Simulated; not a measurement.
# Nb4Pt4Bi4, a composed functional: a self-consistent calculation at fixed positions

Program: an electronic-structure code (development build), plane waves with its own PAW datasets. The cell is a known structure type with other elements put in, then strained and with its atoms displaced. It was generated, and needn't be a real material.

## Input

Lengths are in Å, energies in eV and positions fractional. Keys for the starting density, mixing and convergence are left out.

```yaml
crystal:
  lattice:
    - [6.967151, -0.054509, 0.08012]
    - [-0.032454, 4.405437, -0.027302]
    - [0.09193, -0.052616, 7.949041]
  atoms:
    - { symbol: Nb, position: [0.023834, 0.289612, 0.156232] }
    - { symbol: Nb, position: [0.479533, 0.792806, 0.661224] }
    - { symbol: Nb, position: [0.494082, 0.254924, 0.332498] }
    - { symbol: Nb, position: [0.013187, 0.787043, 0.826804] }
    - { symbol: Pt, position: [0.163089, 0.25247, 0.554434] }
    - { symbol: Pt, position: [0.325863, 0.721353, 0.054797] }
    - { symbol: Pt, position: [0.618415, 0.21459, 0.917968] }
    - { symbol: Pt, position: [0.822432, 0.720027, 0.466788] }
    - { symbol: Bi, position: [0.816327, 0.318285, 0.615177] }
    - { symbol: Bi, position: [0.752587, 0.750236, 0.140268] }
    - { symbol: Bi, position: [0.276511, 0.29146, 0.883209] }
    - { symbol: Bi, position: [0.181357, 0.771112, 0.358861] }
kpoints:
  mp_grid: { grid: [3, 4, 3], shift: [0.0, 0.5, 0.0] }
magnetization:
  spin_polarized: false
scf:
  occupations: { method: fermi_dirac }
  lower_state_search: "off"
hamiltonian:
  pseudopotentials: { kind: paw }
  xc:
    exchange: { pbe: { weight: 1.0, kappa: 0.654, mu: 0.232 } }
    correlation: lda
basis:
  ecutwfc: 420
```

## Result

- Free energy: -118943.0025 eV per cell, -9911.9169 eV per atom (its zero depends on the PAW datasets)
- Energy extrapolated to zero smearing: -118942.8244 eV per cell
- Valence electrons: 184
- k-points at the start of the run: 18
- Spin: not polarised

Electrons near each atom are the smooth valence density's integral over a sphere (radii in Å: Nb 1.40, Pt 1.40, Bi 1.40). The spheres may overlap, only waves up to 11 Å⁻¹ are summed, and the values aren't ionic charges.

| Atom | Electrons |
|---|---|
| Nb 1 | 11.35 |
| Nb 2 | 11.10 |
| Nb 3 | 11.09 |
| Nb 4 | 11.22 |
| Pt 5 | 17.30 |
| Pt 6 | 17.33 |
| Pt 7 | 17.13 |
| Pt 8 | 17.69 |
| Bi 9 | 13.65 |
| Bi 10 | 13.08 |
| Bi 11 | 13.49 |
| Bi 12 | 13.24 |

Long-wave Fourier components of the smooth valence density, as its integral over the cell times exp(-iG·r), in electrons:

| h k l | d, Å | Re | Im |
|---|---|---|---|
| 0 0 1 | 7.947 | -1.86 | 2.24 |
| 1 0 0 | 6.965 | 4.87 | -6.99 |
| 1 0 1 | 5.299 | -18.0 | -10.8 |
| 1 0 -1 | 5.179 | -16.5 | -4.52 |
| 0 1 0 | 4.405 | -6.08 | 0.81 |
| 0 0 2 | 3.974 | 21.8 | -1.31 |
| 0 1 -1 | 3.873 | -14.9 | -3.34 |
| 0 1 1 | 3.832 | 18.7 | 2.58 |
| 1 -1 0 | 3.748 | -0.41 | -5.46 |
| 1 1 0 | 3.698 | -9.52 | 4.38 |
| 1 0 2 | 3.486 | 8.18 | -8.97 |
| 2 0 0 | 3.483 | -18.5 | -1.50 |
| 1 -1 1 | 3.421 | -13.3 | 3.89 |
| 1 0 -2 | 3.418 | -7.30 | 7.37 |

This state isn't known to be the ground state.
